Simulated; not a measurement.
# CsFeO3, r2SCAN: a self-consistent calculation at fixed positions

Program: an electronic-structure code (development build), plane waves with its own PAW datasets. The cell is a known structure type with other elements put in, at an estimated volume. It was generated, and needn't be a real material.

## Input

Lengths are in Å, energies in eV and positions fractional. Keys for the starting density, mixing and convergence are left out.

```yaml
crystal:
  lattice:
    - [-4.03320635, 0.0, 0.0]
    - [0.0, -2.94155313, 2.96259059]
    - [0.0, 2.94155313, 2.96259059]
  atoms:
    - { symbol: Cs, position: [0.0, 0.0, 0.0] }
    - { symbol: Fe, position: [0.5, 0.5206, 0.5206] }
    - { symbol: O, position: [0.0, 0.4644, 0.4644] }
    - { symbol: O, position: [0.5, 0.9632, 0.4906] }
    - { symbol: O, position: [0.5, 0.4906, 0.9632] }
kpoints:
  mp_grid: { grid: [5, 4, 4], shift: [0.0, 0.5, 0.5] }
magnetization:
  spin_polarized: false
scf:
  occupations: { method: methfessel_paxton, width: 0.0112 }
  lower_state_search: "off"
hamiltonian:
  pseudopotentials: { kind: paw }
  xc: r2scan
basis:
  ecutwfc: 500
```

## Result

- Free energy: -11872.9339 eV per cell, -2374.5868 eV per atom (its zero depends on the PAW datasets)
- Energy extrapolated to zero smearing: -11872.9339 eV per cell
- Valence electrons: 43
- k-points at the start of the run: 18
- Spin: not polarised

Electrons near each atom are the smooth valence density's integral over a sphere (radii in Å: Cs 1.40, Fe 1.40, O 0.95). The spheres may overlap, only waves up to 11 Å⁻¹ are summed, and the values aren't ionic charges.

| Atom | Electrons |
|---|---|
| Cs 1 | 6.75 |
| Fe 2 | 15.97 |
| O 3 | 5.50 |
| O 4 | 5.52 |
| O 5 | 5.52 |

Long-wave Fourier components of the smooth valence density, as its integral over the cell times exp(-iG·r), in electrons:

| h k l | d, Å | Re | Im |
|---|---|---|---|
| 0 0 1 | 4.175 | -13.0 | 1.45 |
| 0 1 0 | 4.175 | -13.0 | 1.45 |
| 1 0 0 | 4.033 | -13.1 | 0.00 |
| 0 1 1 | 2.963 | 9.17 | -3.56 |
| 0 1 -1 | 2.942 | 9.68 | 0.00 |
| 1 0 1 | 2.901 | 9.51 | -3.17 |
| 1 0 -1 | 2.901 | 9.51 | 3.17 |
| 1 1 0 | 2.901 | 9.51 | -3.17 |
| 1 -1 0 | 2.901 | 9.51 | 3.17 |
| 1 1 1 | 2.388 | 2.52 | 6.28 |
| 1 -1 -1 | 2.388 | 2.52 | -6.28 |
| 1 1 -1 | 2.377 | 2.71 | 0.00 |
| 1 -1 1 | 2.377 | 2.71 | 0.00 |
| 0 0 2 | 2.087 | 17.9 | 0.91 |

This state isn't known to be the ground state.
